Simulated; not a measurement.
# Bi2Pd4O8Li2, a composed functional: a self-consistent calculation at fixed positions

Program: an electronic-structure code (development build), plane waves with its own PAW datasets. The cell matches entry 1000075 of the Crystallography Open Database, at 0.986 times its volume per atom.

## Input

Lengths are in Å, energies in eV and positions fractional. Keys for the starting density, mixing and convergence are left out.

```yaml
crystal:
  lattice:
    - [6.877686, 0.0, 0.0]
    - [0.0, 6.877686, 0.0]
    - [0.0, 0.0, 4.334766]
  atoms:
    - { symbol: Bi, position: [0.25, 0.25, 0.4956] }
    - { symbol: Bi, position: [0.75, 0.75, 0.5044] }
    - { symbol: Pd, position: [0.0, 0.0, 0.0] }
    - { symbol: Pd, position: [0.5, 0.0, 0.0] }
    - { symbol: Pd, position: [0.5, 0.5, 0.0] }
    - { symbol: Pd, position: [0.0, 0.5, 0.0] }
    - { symbol: O, position: [0.25, 0.9778, 0.235] }
    - { symbol: O, position: [0.5222, 0.25, 0.235] }
    - { symbol: O, position: [0.25, 0.5222, 0.235] }
    - { symbol: O, position: [0.9778, 0.25, 0.235] }
    - { symbol: O, position: [0.75, 0.0222, 0.765] }
    - { symbol: O, position: [0.0222, 0.75, 0.765] }
    - { symbol: O, position: [0.75, 0.4778, 0.765] }
    - { symbol: O, position: [0.4778, 0.75, 0.765] }
    - { symbol: Li, position: [0.75, 0.25, 0.5] }
    - { symbol: Li, position: [0.25, 0.75, 0.5] }
kpoints:
  mp_grid: { grid: [3, 3, 4], shift: [0.0, 0.0, 0.5] }
magnetization:
  spin_polarized: false
scf:
  occupations: { method: fermi_dirac }
  lower_state_search: "off"
hamiltonian:
  pseudopotentials: { kind: paw }
  xc:
    exchange: { pbe: { weight: 1.0, kappa: 0.786, mu: 0.1926 } }
    correlation: pbesol
basis:
  ecutwfc: 420
```

## Result

- Free energy: -57513.2324 eV per cell, -3594.5770 eV per atom (its zero depends on the PAW datasets)
- Energy extrapolated to zero smearing: -57513.2297 eV per cell
- Valence electrons: 156
- k-points at the start of the run: 6
- Spin: not polarised

Electrons near each atom are the smooth valence density's integral over a sphere (radii in Å: Bi 1.40, Pd 1.40, O 0.95, Li 1.40). The spheres may overlap, only waves up to 11 Å⁻¹ are summed, and the values aren't ionic charges.

| Atom | Electrons |
|---|---|
| Bi 1 | 12.91 |
| Bi 2 | 12.91 |
| Pd 3 | 17.68 |
| Pd 4 | 17.68 |
| Pd 5 | 17.68 |
| Pd 6 | 17.68 |
| O 7 | 5.70 |
| O 8 | 5.70 |
| O 9 | 5.70 |
| O 10 | 5.70 |
| O 11 | 5.70 |
| O 12 | 5.70 |
| O 13 | 5.70 |
| O 14 | 5.70 |
| Li 15 | 3.77 |
| Li 16 | 3.77 |

Long-wave Fourier components of the smooth valence density, as its integral over the cell times exp(-iG·r), in electrons:

| h k l | d, Å | Re | Im |
|---|---|---|---|
| 1 1 0 | 4.863 | -11.7 | 0.00 |
| 1 -1 0 | 4.863 | 11.7 | 0.00 |
| 0 0 1 | 4.335 | 35.6 | 0.00 |
| 0 1 1 | 3.667 | -17.2 | 0.00 |
| 0 1 -1 | 3.667 | 17.2 | 0.00 |
| 1 0 1 | 3.667 | -17.2 | 0.00 |
| 1 0 -1 | 3.667 | 17.2 | 0.00 |
| 0 2 0 | 3.439 | 28.1 | 0.00 |
| 2 0 0 | 3.439 | 28.1 | 0.00 |
| 1 1 1 | 3.236 | 13.3 | 0.00 |
| 1 1 -1 | 3.236 | 13.3 | 0.00 |
| 1 -1 1 | 3.236 | -13.3 | 0.00 |
| 1 -1 -1 | 3.236 | -13.3 | 0.00 |
| 0 2 1 | 2.694 | 59.7 | 0.00 |

This state isn't known to be the ground state.
